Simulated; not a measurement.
# O6DyBa2Re, a composed functional: a self-consistent calculation at fixed positions

Program: an electronic-structure code (development build), plane waves with its own PAW datasets. The cell is a known structure type with other elements put in, then strained and with its atoms displaced. It was generated, and needn't be a real material.

## Input

Lengths are in Å, energies in eV and positions fractional. Keys for the starting density, mixing and convergence are left out.

```yaml
crystal:
  lattice:
    - [0.020287, 4.198879, 4.246317]
    - [4.360025, 0.020941, 4.245662]
    - [4.300352, 4.138551, 0.080615]
  atoms:
    - { symbol: O, position: [0.757235, 0.233603, 0.254505] }
    - { symbol: O, position: [0.237333, 0.749677, 0.251275] }
    - { symbol: O, position: [0.24149, 0.744947, 0.749943] }
    - { symbol: O, position: [0.751552, 0.250089, 0.747317] }
    - { symbol: O, position: [0.242201, 0.260228, 0.758502] }
    - { symbol: O, position: [0.754838, 0.746094, 0.245063] }
    - { symbol: Dy, position: [0.498898, 0.507521, 0.497583] }
    - { symbol: Ba, position: [0.249735, 0.25267, 0.249088] }
    - { symbol: Ba, position: [0.751709, 0.748558, 0.749121] }
    - { symbol: Re, position: [0.002764, 0.994003, 0.000304] }
kpoints:
  mp_grid: { grid: [4, 4, 4], shift: [0.5, 0.5, 0.0] }
magnetization:
  spin_polarized: false
scf:
  occupations: { method: fermi_dirac, width: 0.011 }
  lower_state_search: standard
hamiltonian:
  pseudopotentials: { kind: paw }
  xc: { exchange: r2scan, correlation: pbe }
basis:
  ecutwfc: 500
```

## Result

- Free energy: -36841.1742 eV per cell, -3684.1174 eV per atom (its zero depends on the PAW datasets)
- Energy extrapolated to zero smearing: -36841.1729 eV per cell
- Valence electrons: 91
- k-points at the start of the run: 32
- Spin: not polarised

Electrons near each atom are the smooth valence density's integral over a sphere (radii in Å: O 0.95, Dy 1.40, Ba 1.40, Re 1.40). The spheres may overlap, only waves up to 11 Å⁻¹ are summed, and the values aren't ionic charges.

| Atom | Electrons |
|---|---|
| O 1 | 5.68 |
| O 2 | 5.74 |
| O 3 | 5.70 |
| O 4 | 5.72 |
| O 5 | 5.70 |
| O 6 | 5.73 |
| Dy 7 | 18.40 |
| Ba 8 | 7.34 |
| Ba 9 | 7.34 |
| Re 10 | 13.53 |

Long-wave Fourier components of the smooth valence density, as its integral over the cell times exp(-iG·r), in electrons:

| h k l | d, Å | Re | Im |
|---|---|---|---|
| 1 1 1 | 4.927 | -5.15 | 0.62 |
| 1 0 0 | 4.897 | -3.21 | -0.27 |
| 0 1 0 | 4.892 | -5.06 | 1.19 |
| 0 0 1 | 4.803 | -4.61 | -0.25 |
| 0 1 1 | 4.319 | 25.5 | -0.98 |
| 1 1 0 | 4.205 | 25.4 | 0.94 |
| 1 0 1 | 4.157 | 25.4 | -0.42 |
| 1 2 1 | 3.042 | 18.7 | -0.90 |
| 1 -1 0 | 3.010 | 18.4 | 0.77 |
| 2 1 1 | 2.986 | 18.2 | -0.28 |
| 1 0 -1 | 2.985 | 18.2 | -0.37 |
| 1 1 2 | 2.981 | 18.2 | -1.07 |
| 0 1 -1 | 2.928 | 17.7 | 0.31 |
| 0 2 1 | 2.605 | -5.73 | 1.41 |

This state isn't known to be the ground state.
